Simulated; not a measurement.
# Cl8Th2, a composed functional: a self-consistent calculation at fixed positions

Program: an electronic-structure code (development build), plane waves with its own PAW datasets. The cell matches entry 2107082 of the Crystallography Open Database, at 0.992 times its volume per atom.

## Input

Lengths are in Å, energies in eV and positions fractional. Keys for the starting density, mixing and convergence are left out.

```yaml
crystal:
  lattice:
    - [-4.231282, 4.231282, 3.722192]
    - [4.231282, -4.231282, 3.722192]
    - [4.231282, 4.231282, -3.722192]
  atoms:
    - { symbol: Cl, position: [0.3625, 0.7992, 0.5633] }
    - { symbol: Cl, position: [0.7992, 0.7359, 0.4367] }
    - { symbol: Cl, position: [0.7359, 0.7992, 0.9367] }
    - { symbol: Cl, position: [0.7992, 0.3625, 0.0633] }
    - { symbol: Cl, position: [0.6375, 0.2008, 0.4367] }
    - { symbol: Cl, position: [0.2008, 0.6375, 0.9367] }
    - { symbol: Cl, position: [0.2641, 0.2008, 0.0633] }
    - { symbol: Cl, position: [0.2008, 0.2641, 0.5633] }
    - { symbol: Th, position: [0.875, 0.125, 0.75] }
    - { symbol: Th, position: [0.125, 0.875, 0.25] }
kpoints:
  mp_grid: { grid: [2, 2, 2], shift: [0, 0, 0] }
magnetization:
  spin_polarized: false
scf:
  occupations: { method: fermi_dirac }
hamiltonian:
  pseudopotentials: { kind: paw }
  xc: { exchange: pbe, correlation: pbe, exx: { coeff: 0.444 } }
basis:
  ecutwfc: 420
```

## Result

The hybrid ran on the mesh above. Its free energy and density were then corrected to a 3×3×3 mesh, by adding the change that a PBE run showed between the two meshes.

- Free energy: -35135.3154 eV per cell, -3513.5315 eV per atom (its zero depends on the PAW datasets)
- Valence electrons: 80
- k-points at the start of the run: 4
- Spin: not polarised

Electrons near each atom are the smooth valence density's integral over a sphere (radii in Å: Cl 1.28, Th 1.40). The spheres may overlap, only waves up to 11 Å⁻¹ are summed, and the values aren't ionic charges.

| Atom | Electrons |
|---|---|
| Cl 1 | 6.30 |
| Cl 2 | 6.30 |
| Cl 3 | 6.30 |
| Cl 4 | 6.30 |
| Cl 5 | 6.30 |
| Cl 6 | 6.30 |
| Cl 7 | 6.30 |
| Cl 8 | 6.30 |
| Th 9 | 8.32 |
| Th 10 | 8.32 |

Long-wave Fourier components of the smooth valence density, as its integral over the cell times exp(-iG·r), in electrons:

| h k l | d, Å | Re | Im |
|---|---|---|---|
| 0 1 0 | 5.590 | 9.85 | 0.00 |
| 0 1 -1 | 5.590 | -9.85 | 0.00 |
| 1 0 0 | 5.590 | 9.85 | 0.00 |
| 1 0 -1 | 5.590 | 9.85 | 0.00 |
| 1 -1 -1 | 4.231 | 18.2 | 0.00 |
| 1 -1 1 | 4.231 | -18.2 | 0.00 |
| 0 1 1 | 3.374 | -3.06 | 0.00 |
| 1 -2 0 | 3.374 | 3.06 | 0.00 |
| 1 -2 1 | 3.374 | 3.06 | 0.00 |
| 0 1 -2 | 3.374 | 3.06 | 0.00 |
| 1 0 1 | 3.374 | 3.06 | 0.00 |
| 1 0 -2 | 3.374 | 3.06 | 0.00 |
| 2 -1 0 | 3.374 | 3.06 | 0.00 |
| 2 -1 -1 | 3.374 | -3.06 | 0.00 |

This state isn't known to be the ground state.
